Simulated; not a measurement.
# Ge4Lu4Au4, PBE: a self-consistent calculation at fixed positions

Program: an electronic-structure code (development build), plane waves with its own PAW datasets. The cell is a slab in vacuum. It was generated, and needn't be a real material.

## Input

Lengths are in Å, energies in eV and positions fractional. Keys for the starting density, mixing and convergence are left out.

```yaml
crystal:
  lattice:
    - [8.26816, 0.0, 0.0]
    - [-1.248226, 4.165395, 0.0]
    - [0.0, 0.0, 17.580585]
  atoms:
    - { symbol: Ge, position: [0.44276, 0.131998, 0.122136] }
    - { symbol: Ge, position: [0.6523, 0.67514, 0.328298] }
    - { symbol: Ge, position: [0.998561, 0.319771, 0.146551] }
    - { symbol: Ge, position: [0.181294, 0.930697, 0.350857] }
    - { symbol: Lu, position: [0.055264, 0.912146, 0.055614] }
    - { symbol: Lu, position: [0.269998, 0.440219, 0.242506] }
    - { symbol: Lu, position: [0.697315, 0.70764, 0.149409] }
    - { symbol: Lu, position: [0.852309, 0.276093, 0.326969] }
    - { symbol: Au, position: [0.765583, 0.182306, 0.041588] }
    - { symbol: Au, position: [0.996659, 0.818727, 0.232379] }
    - { symbol: Au, position: [0.302984, 0.532841, 0.068365] }
    - { symbol: Au, position: [0.472919, 0.065193, 0.250974] }
kpoints:
  mp_grid: { grid: [3, 4, 1], shift: [0.5, 0.5, 0.0] }
magnetization:
  spin_polarized: false
scf:
  occupations: { method: fermi_dirac }
  lower_state_search: "off"
hamiltonian:
  pseudopotentials: { kind: paw }
  xc: pbe
basis:
  ecutwfc: 420
```

## Result

- Free energy: -128708.2782 eV per cell, -10725.6899 eV per atom (its zero depends on the PAW datasets)
- Energy extrapolated to zero smearing: -128708.1513 eV per cell
- Valence electrons: 232
- k-points at the start of the run: 6
- Spin: not polarised

Electrons near each atom are the smooth valence density's integral over a sphere (radii in Å: Ge 1.40, Lu 1.40, Au 1.40). The spheres may overlap, only waves up to 11 Å⁻¹ are summed, and the values aren't ionic charges.

| Atom | Electrons |
|---|---|
| Ge 1 | 13.23 |
| Ge 2 | 12.91 |
| Ge 3 | 13.29 |
| Ge 4 | 12.78 |
| Lu 5 | 22.93 |
| Lu 6 | 23.02 |
| Lu 7 | 22.91 |
| Lu 8 | 22.84 |
| Au 9 | 17.84 |
| Au 10 | 18.11 |
| Au 11 | 17.93 |
| Au 12 | 18.05 |

Long-wave Fourier components of the smooth valence density, as its integral over the cell times exp(-iG·r), in electrons:

| h k l | d, Å | Re | Im |
|---|---|---|---|
| 0 0 1 | 17.581 | 68.0 | -168 |
| 0 0 2 | 8.790 | -48.5 | -49.0 |
| 1 0 0 | 7.920 | 20.2 | 2.16 |
| 1 0 1 | 7.221 | 7.38 | -12.1 |
| 1 0 -1 | 7.221 | 7.08 | 5.19 |
| 1 0 2 | 5.884 | 2.84 | 6.34 |
| 1 0 -2 | 5.884 | 16.9 | 1.18 |
| 0 0 3 | 5.860 | 24.5 | -13.8 |
| 1 0 3 | 4.711 | 27.8 | -5.07 |
| 1 0 -3 | 4.711 | 7.37 | 17.4 |
| 0 0 4 | 4.395 | -1.80 | -57.7 |
| 1 -1 0 | 4.219 | 9.88 | 3.24 |
| 0 1 0 | 4.165 | 9.00 | -3.80 |
| 1 -1 1 | 4.103 | 12.4 | -2.89 |

This state isn't known to be the ground state.
